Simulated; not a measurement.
# Tl6Sn6, PBE: a self-consistent calculation at fixed positions

Program: an electronic-structure code (development build), plane waves with its own PAW datasets. The cell is a slab in vacuum. It was generated, and needn't be a real material.

## Input

Lengths are in Å, energies in eV and positions fractional. Keys for the starting density, mixing and convergence are left out.

```yaml
crystal:
  lattice:
    - [5.016389, 0.0, 0.0]
    - [0.016529, 4.262246, 0.0]
    - [0.0, 0.0, 24.110218]
  atoms:
    - { symbol: Tl, position: [0.487917, 0.005911, 0.158095] }
    - { symbol: Tl, position: [0.523404, 0.051253, 0.367699] }
    - { symbol: Tl, position: [0.523874, 0.033763, 0.577449] }
    - { symbol: Sn, position: [0.508052, 0.504494, 0.046544] }
    - { symbol: Sn, position: [0.506112, 0.559529, 0.26336] }
    - { symbol: Sn, position: [0.509397, 0.514204, 0.474819] }
    - { symbol: Sn, position: [0.026445, 0.529627, 0.155085] }
    - { symbol: Sn, position: [0.997036, 0.499286, 0.373177] }
    - { symbol: Sn, position: [0.048927, 0.520171, 0.579025] }
    - { symbol: Tl, position: [0.993412, 0.999284, 0.054096] }
    - { symbol: Tl, position: [0.025875, 0.014483, 0.258774] }
    - { symbol: Tl, position: [0.015128, 0.998522, 0.476334] }
kpoints:
  mp_grid: { grid: [4, 4, 1], shift: [0.5, 0.5, 0.0] }
magnetization:
  spin_polarized: false
scf:
  occupations: { method: fermi_dirac }
  lower_state_search: "off"
hamiltonian:
  pseudopotentials: { kind: paw }
  xc: pbe
basis:
  ecutwfc: 420
```

## Result

- Free energy: -104808.3375 eV per cell, -8734.0281 eV per atom (its zero depends on the PAW datasets)
- Energy extrapolated to zero smearing: -104808.2601 eV per cell
- Valence electrons: 162
- k-points at the start of the run: 8
- Spin: not polarised

Electrons near each atom are the smooth valence density's integral over a sphere (radii in Å: Tl 1.40, Sn 1.40). The spheres may overlap, only waves up to 11 Å⁻¹ are summed, and the values aren't ionic charges.

| Atom | Electrons |
|---|---|
| Tl 1 | 11.30 |
| Tl 2 | 11.29 |
| Tl 3 | 11.26 |
| Sn 4 | 12.04 |
| Sn 5 | 12.11 |
| Sn 6 | 12.13 |
| Sn 7 | 12.14 |
| Sn 8 | 12.10 |
| Sn 9 | 12.07 |
| Tl 10 | 11.25 |
| Tl 11 | 11.29 |
| Tl 12 | 11.30 |

Long-wave Fourier components of the smooth valence density, as its integral over the cell times exp(-iG·r), in electrons:

| h k l | d, Å | Re | Im |
|---|---|---|---|
| 0 0 1 | 24.110 | -30.0 | -68.0 |
| 0 0 2 | 12.055 | 22.8 | -23.3 |
| 0 0 3 | 8.037 | -10.2 | -2.85 |
| 0 0 4 | 6.028 | 0.02 | -22.1 |
| 1 0 0 | 5.016 | -0.55 | -3.32 |
| 1 0 1 | 4.911 | -1.56 | 0.71 |
| 1 0 -1 | 4.911 | 0.35 | -0.08 |
| 0 0 5 | 4.822 | 10.7 | -4.59 |
| 1 0 2 | 4.631 | -5.23 | -0.42 |
| 1 0 -2 | 4.631 | 4.25 | 3.40 |
| 0 1 0 | 4.262 | -6.24 | 2.23 |
| 1 0 3 | 4.255 | 1.59 | 2.60 |
| 1 0 -3 | 4.255 | -6.24 | 6.02 |
| 0 1 1 | 4.197 | 4.37 | 3.98 |

This state isn't known to be the ground state.
